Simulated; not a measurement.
# Co2O4, PBE +U: a self-consistent calculation at fixed positions

Program: an electronic-structure code (development build), plane waves with its own PAW datasets. The cell is a known structure type with other elements put in, at an estimated volume. It was generated, and needn't be a real material.

## Input

Lengths are in Å, energies in eV and positions fractional. Keys for the starting density, mixing and convergence are left out.

```yaml
crystal:
  lattice:
    - [4.31133314, 0.0, 0.0]
    - [0.0, 4.31133314, 0.0]
    - [0.0, 0.0, 2.83406207]
  atoms:
    - { symbol: Co, position: [0.0, 0.0, 0.0], spin: 3.0 }
    - { symbol: Co, position: [0.5, 0.5, 0.5], spin: 3.0 }
    - { symbol: O, position: [0.304, 0.304, 0.0] }
    - { symbol: O, position: [0.696, 0.696, 0.0] }
    - { symbol: O, position: [0.804, 0.196, 0.5] }
    - { symbol: O, position: [0.196, 0.804, 0.5] }
kpoints:
  mp_grid: { grid: [4, 4, 6], shift: [0.5, 0.5, 0.5] }
magnetization:
  spin_polarized: true
scf:
  occupations: { method: fermi_dirac }
hamiltonian:
  pseudopotentials: { kind: paw }
  xc: pbe
  hubbard:
    sites: [{ species: Co, l: d, u_eff: 4.98 }]
    projectors: all-electron-ortho-atomic
basis:
  ecutwfc: 420
```

## Result

- Free energy: -12510.8260 eV per cell, -2085.1377 eV per atom (its zero depends on the PAW datasets)
- Energy extrapolated to zero smearing: -12510.7918 eV per cell
- Valence electrons: 58
- k-points at the start of the run: 9
- Spin: collinear
- Total spin moment of the cell: about 2.0 μB

Electrons near each atom are the smooth valence density's integral over a sphere (radii in Å: Co 1.39, O 0.95). The spheres may overlap, only waves up to 11 Å⁻¹ are summed, and the values aren't ionic charges. The spin moments are the program's own, from other spheres that don't overlap.

| Atom | Electrons | Spin moment, μB |
|---|---|---|
| Co 1 | 18.33 | 0.30 |
| Co 2 | 18.33 | 0.30 |
| O 3 | 5.67 | 0.30 |
| O 4 | 5.67 | 0.30 |
| O 5 | 5.67 | 0.30 |
| O 6 | 5.67 | 0.30 |

Long-wave Fourier components of the smooth valence density, as the integral over the cell of the density times exp(-iG·r), in electrons:

| h k l | d, Å | Re | Im |
|---|---|---|---|
| 1 1 0 | 3.049 | 26.9 | 0.00 |
| 1 -1 0 | 3.049 | 26.9 | 0.00 |
| 0 1 1 | 2.368 | 16.8 | 0.00 |
| 0 1 -1 | 2.368 | 16.8 | 0.00 |
| 1 0 1 | 2.368 | 16.8 | 0.00 |
| 1 0 -1 | 2.368 | 16.8 | 0.00 |
| 0 2 0 | 2.156 | 10.1 | 0.00 |
| 2 0 0 | 2.156 | 10.1 | 0.00 |
| 1 1 1 | 2.076 | -11.1 | 0.00 |
| 1 1 -1 | 2.076 | -11.1 | 0.00 |
| 1 -1 1 | 2.076 | 11.1 | 0.00 |
| 1 -1 -1 | 2.076 | 11.1 | 0.00 |
| 1 2 0 | 1.928 | 6.76 | 0.00 |
| 1 -2 0 | 1.928 | -6.76 | 0.00 |

This state isn't known to be the ground state.
